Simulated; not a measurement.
# NdS2Rb, PBE: a self-consistent calculation at fixed positions

Program: an electronic-structure code (development build), plane waves with its own PAW datasets. The cell is a known structure type with other elements put in, then strained and with its atoms displaced. It was generated, and needn't be a real material.

## Input

Lengths are in Å, energies in eV and positions fractional. Keys for the starting density, mixing and convergence are left out.

```yaml
crystal:
  lattice:
    - [2.104894, 3.631481, -0.06912]
    - [-2.079005, 3.616535, -0.011578]
    - [-2.194044, 1.114367, 7.711118]
  atoms:
    - { symbol: Nd, position: [0.48198, 0.009324, 0.485185] }
    - { symbol: S, position: [0.269589, 0.520059, 0.71355] }
    - { symbol: S, position: [0.814154, 0.424662, 0.277927] }
    - { symbol: Rb, position: [0.98847, 0.027581, 0.006464] }
kpoints:
  mp_grid: { grid: [5, 5, 3], shift: [0.5, 0.5, 0.5] }
magnetization:
  spin_polarized: false
scf:
  occupations: { method: fermi_dirac }
  lower_state_search: "off"
hamiltonian:
  pseudopotentials: { kind: paw }
  xc: pbe
basis:
  ecutwfc: 420
```

## Result

- Free energy: -12407.6147 eV per cell, -3101.9037 eV per atom (its zero depends on the PAW datasets)
- Energy extrapolated to zero smearing: -12407.2867 eV per cell
- Valence electrons: 35
- k-points at the start of the run: 38
- Spin: not polarised

Electrons near each atom are the smooth valence density's integral over a sphere (radii in Å: Nd 1.40, S 1.32, Rb 1.40). The spheres may overlap, only waves up to 11 Å⁻¹ are summed, and the values aren't ionic charges.

| Atom | Electrons |
|---|---|
| Nd 1 | 11.43 |
| S 2 | 5.28 |
| S 3 | 5.37 |
| Rb 4 | 7.50 |

Long-wave Fourier components of the smooth valence density, as its integral over the cell times exp(-iG·r), in electrons:

| h k l | d, Å | Re | Im |
|---|---|---|---|
| 0 0 1 | 7.692 | -6.49 | -1.46 |
| 0 0 2 | 3.846 | 6.71 | 0.75 |
| 1 1 0 | 3.592 | -1.68 | -1.07 |
| 0 1 1 | 3.575 | -3.57 | -1.46 |
| 1 0 0 | 3.570 | -1.76 | -0.79 |
| 1 0 -1 | 3.501 | 6.20 | 2.69 |
| 1 1 1 | 3.435 | 5.76 | 0.86 |
| 0 1 0 | 3.435 | 6.20 | -2.40 |
| 1 1 -1 | 3.099 | 16.4 | -1.15 |
| 0 1 2 | 3.079 | 16.4 | 1.07 |
| 1 0 1 | 3.027 | 15.7 | 0.26 |
| 1 0 -2 | 2.905 | -1.05 | 0.61 |
| 0 1 -1 | 2.827 | 0.12 | 0.76 |
| 1 1 2 | 2.820 | -0.91 | -2.19 |

This state isn't known to be the ground state.
